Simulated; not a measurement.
# B2Os3Lu, a composed functional: a self-consistent calculation at fixed positions

Program: an electronic-structure code (development build), plane waves with its own PAW datasets. The cell is strained, with displaced atoms. It was generated, and needn't be a real material.

## Input

Lengths are in Å, energies in eV and positions fractional. Keys for the starting density, mixing and convergence are left out.

```yaml
crystal:
  lattice:
    - [5.44256, -0.011803, -0.038724]
    - [-2.731502, 4.708056, 0.031716]
    - [-0.02175, 0.008013, 3.043228]
  atoms:
    - { symbol: B, position: [0.367015, 0.699116, 0.992871] }
    - { symbol: B, position: [0.689504, 0.350176, 0.998] }
    - { symbol: Os, position: [0.521461, 0.012599, 0.485419] }
    - { symbol: Os, position: [0.486608, 0.508213, 0.475988] }
    - { symbol: Os, position: [0.02427, 0.521547, 0.531561] }
    - { symbol: Lu, position: [0.001371, 0.979004, 0.02234] }
kpoints:
  mp_grid: { grid: [4, 4, 6], shift: [0.5, 0.0, 0.5] }
magnetization:
  spin_polarized: false
scf:
  occupations: { method: cold, width: 0.0461 }
  lower_state_search: "off"
hamiltonian:
  pseudopotentials: { kind: paw }
  xc:
    exchange: { pbe: { weight: 1.0, kappa: 1.008, mu: 0.2321 } }
    correlation: lyp
basis:
  ecutwfc: 420
```

## Result

- Free energy: -49244.1152 eV per cell, -8207.3525 eV per atom (its zero depends on the PAW datasets)
- Energy extrapolated to zero smearing: -49244.1153 eV per cell
- Valence electrons: 79
- k-points at the start of the run: 48
- Spin: not polarised

Electrons near each atom are the smooth valence density's integral over a sphere (radii in Å: B 1.15, Os 1.40, Lu 1.40). The spheres may overlap, only waves up to 11 Å⁻¹ are summed, and the values aren't ionic charges.

| Atom | Electrons |
|---|---|
| B 1 | 3.61 |
| B 2 | 3.29 |
| Os 3 | 15.36 |
| Os 4 | 15.31 |
| Os 5 | 15.31 |
| Lu 6 | 23.03 |

Long-wave Fourier components of the smooth valence density, as its integral over the cell times exp(-iG·r), in electrons:

| h k l | d, Å | Re | Im |
|---|---|---|---|
| 1 -1 0 | 4.719 | 5.88 | -0.27 |
| 0 1 0 | 4.702 | 6.37 | 4.45 |
| 1 0 0 | 4.702 | 6.16 | -1.05 |
| 0 0 1 | 3.043 | -7.31 | -2.77 |
| 1 -2 0 | 2.721 | 9.69 | -4.83 |
| 2 -1 0 | 2.721 | 10.2 | -4.88 |
| 1 1 0 | 2.711 | 10.5 | 5.53 |
| 1 -1 -1 | 2.575 | 21.9 | 0.47 |
| 1 0 -1 | 2.566 | 21.6 | -0.31 |
| 0 1 1 | 2.561 | 21.6 | -1.85 |
| 0 1 -1 | 2.549 | 21.4 | 4.60 |
| 1 0 1 | 2.543 | 21.9 | 1.92 |
| 1 -1 1 | 2.540 | 21.3 | -7.77 |
| 2 -2 0 | 2.360 | 33.0 | -3.12 |

This state isn't known to be the ground state.
